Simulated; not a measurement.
# Er2Pt4, PBE: a self-consistent calculation at fixed positions

Program: an electronic-structure code (development build), plane waves with its own PAW datasets. The cell is a slab in vacuum. It was generated, and needn't be a real material.

## Input

Lengths are in Å, energies in eV and positions fractional. Keys for the starting density, mixing and convergence are left out.

```yaml
crystal:
  lattice:
    - [5.387656, 0.0, 0.0]
    - [2.424211, 4.575972, 0.0]
    - [0.0, 0.0, 12.472946]
  atoms:
    - { symbol: Er, position: [0.050517, 0.078428, 0.063303] }
    - { symbol: Er, position: [0.405968, 0.367031, 0.149337] }
    - { symbol: Pt, position: [0.903096, 0.358975, 0.279204] }
    - { symbol: Pt, position: [0.901146, 0.864169, 0.269492] }
    - { symbol: Pt, position: [0.727089, 0.722196, 0.111081] }
    - { symbol: Pt, position: [0.404649, 0.881333, 0.278432] }
kpoints:
  mp_grid: { grid: [4, 4, 1], shift: [0.0, 0.0, 0.0] }
magnetization:
  spin_polarized: false
scf:
  occupations: { method: fermi_dirac }
  lower_state_search: "off"
hamiltonian:
  pseudopotentials: { kind: paw }
  xc: pbe
basis:
  ecutwfc: 420
```

## Result

- Free energy: -74265.1234 eV per cell, -12377.5206 eV per atom (its zero depends on the PAW datasets)
- Energy extrapolated to zero smearing: -74264.4791 eV per cell
- Valence electrons: 116
- k-points at the start of the run: 10
- Spin: not polarised

Electrons near each atom are the smooth valence density's integral over a sphere (radii in Å: Er 1.40, Pt 1.40). The spheres may overlap, only waves up to 11 Å⁻¹ are summed, and the values aren't ionic charges.

| Atom | Electrons |
|---|---|
| Er 1 | 20.00 |
| Er 2 | 20.02 |
| Pt 3 | 17.04 |
| Pt 4 | 17.15 |
| Pt 5 | 17.11 |
| Pt 6 | 17.00 |

Long-wave Fourier components of the smooth valence density, as its integral over the cell times exp(-iG·r), in electrons:

| h k l | d, Å | Re | Im |
|---|---|---|---|
| 0 0 1 | 12.473 | 37.1 | -88.3 |
| 0 0 2 | 6.237 | -34.6 | -33.2 |
| 1 0 0 | 4.761 | 11.7 | 7.41 |
| 0 1 0 | 4.576 | 12.1 | 1.95 |
| 1 1 0 | 4.522 | -1.78 | -13.6 |
| 1 0 1 | 4.448 | 10.9 | -5.79 |
| 1 0 -1 | 4.448 | -3.36 | 3.67 |
| 0 1 1 | 4.296 | 8.20 | -11.1 |
| 0 1 -1 | 4.296 | -0.15 | -0.06 |
| 1 1 1 | 4.251 | -4.16 | 2.91 |
| 1 1 -1 | 4.251 | 9.87 | -6.05 |
| 0 0 3 | 4.158 | 1.98 | 2.64 |
| 1 0 2 | 3.784 | 2.87 | 0.36 |
| 1 0 -2 | 3.784 | 6.40 | -12.0 |

This state isn't known to be the ground state.
